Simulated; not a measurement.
# O6CaK2Cl, PBE: a self-consistent calculation at fixed positions

Program: an electronic-structure code (development build), plane waves with its own PAW datasets. The cell is a known structure type with other elements put in, then strained and with its atoms displaced. It was generated, and needn't be a real material.

## Input

Lengths are in Å, energies in eV and positions fractional. Keys for the starting density, mixing and convergence are left out.

```yaml
crystal:
  lattice:
    - [-0.087009, 5.832601, 0.092266]
    - [5.90087, -0.087009, -0.008982]
    - [2.91329, 2.80747, -4.236389]
  atoms:
    - { symbol: O, position: [0.285919, 0.251415, 0.992573] }
    - { symbol: O, position: [0.195523, 0.720196, 0.997333] }
    - { symbol: O, position: [0.733261, 0.780868, 0.992018] }
    - { symbol: O, position: [0.800285, 0.272131, 0.997604] }
    - { symbol: Ca, position: [0.465969, 0.528577, 0.966316] }
    - { symbol: K, position: [0.7524, 0.288464, 0.497898] }
    - { symbol: K, position: [0.270507, 0.74588, 0.49527] }
    - { symbol: Cl, position: [0.001939, 0.015443, 0.991473] }
    - { symbol: O, position: [0.202683, 0.205108, 0.564255] }
    - { symbol: O, position: [0.773089, 0.762379, 0.462175] }
kpoints:
  mp_grid: { grid: [4, 4, 4], shift: [0.0, 0.5, 0.0] }
magnetization:
  spin_polarized: false
scf:
  occupations: { method: fermi_dirac }
  lower_state_search: "off"
hamiltonian:
  pseudopotentials: { kind: paw }
  xc: pbe
basis:
  ecutwfc: 420
```

## Result

- Free energy: -9364.8480 eV per cell, -936.4848 eV per atom (its zero depends on the PAW datasets)
- Energy extrapolated to zero smearing: -9364.6500 eV per cell
- Valence electrons: 71
- k-points at the start of the run: 32
- Spin: not polarised

Electrons near each atom are the smooth valence density's integral over a sphere (radii in Å: O 0.95, Ca 1.40, K 1.40, Cl 1.28). The spheres may overlap, only waves up to 11 Å⁻¹ are summed, and the values aren't ionic charges.

| Atom | Electrons |
|---|---|
| O 1 | 5.54 |
| O 2 | 5.49 |
| O 3 | 5.39 |
| O 4 | 5.40 |
| Ca 5 | 9.45 |
| K 6 | 7.87 |
| K 7 | 7.87 |
| Cl 8 | 6.23 |
| O 9 | 5.47 |
| O 10 | 5.44 |

Long-wave Fourier components of the smooth valence density, as its integral over the cell times exp(-iG·r), in electrons:

| h k l | d, Å | Re | Im |
|---|---|---|---|
| 1 0 0 | 4.888 | 0.80 | -1.33 |
| 0 1 1 | 4.861 | -0.03 | -0.76 |
| 0 1 0 | 4.851 | -3.28 | 1.17 |
| 1 0 1 | 4.748 | 1.40 | -2.97 |
| 0 0 1 | 4.277 | 9.53 | 2.98 |
| 1 -1 0 | 4.209 | 8.49 | 2.90 |
| 1 1 1 | 4.086 | 7.63 | 6.12 |
| 1 -1 -1 | 3.036 | 10.3 | 0.98 |
| 1 1 0 | 2.985 | 9.63 | -1.64 |
| 1 -1 1 | 2.964 | 8.84 | 5.85 |
| 0 2 1 | 2.950 | 9.73 | -1.31 |
| 1 1 2 | 2.925 | 8.21 | 2.14 |
| 2 0 1 | 2.914 | 10.6 | 3.10 |
| 1 0 -1 | 2.593 | -4.81 | -0.84 |

This state isn't known to be the ground state.
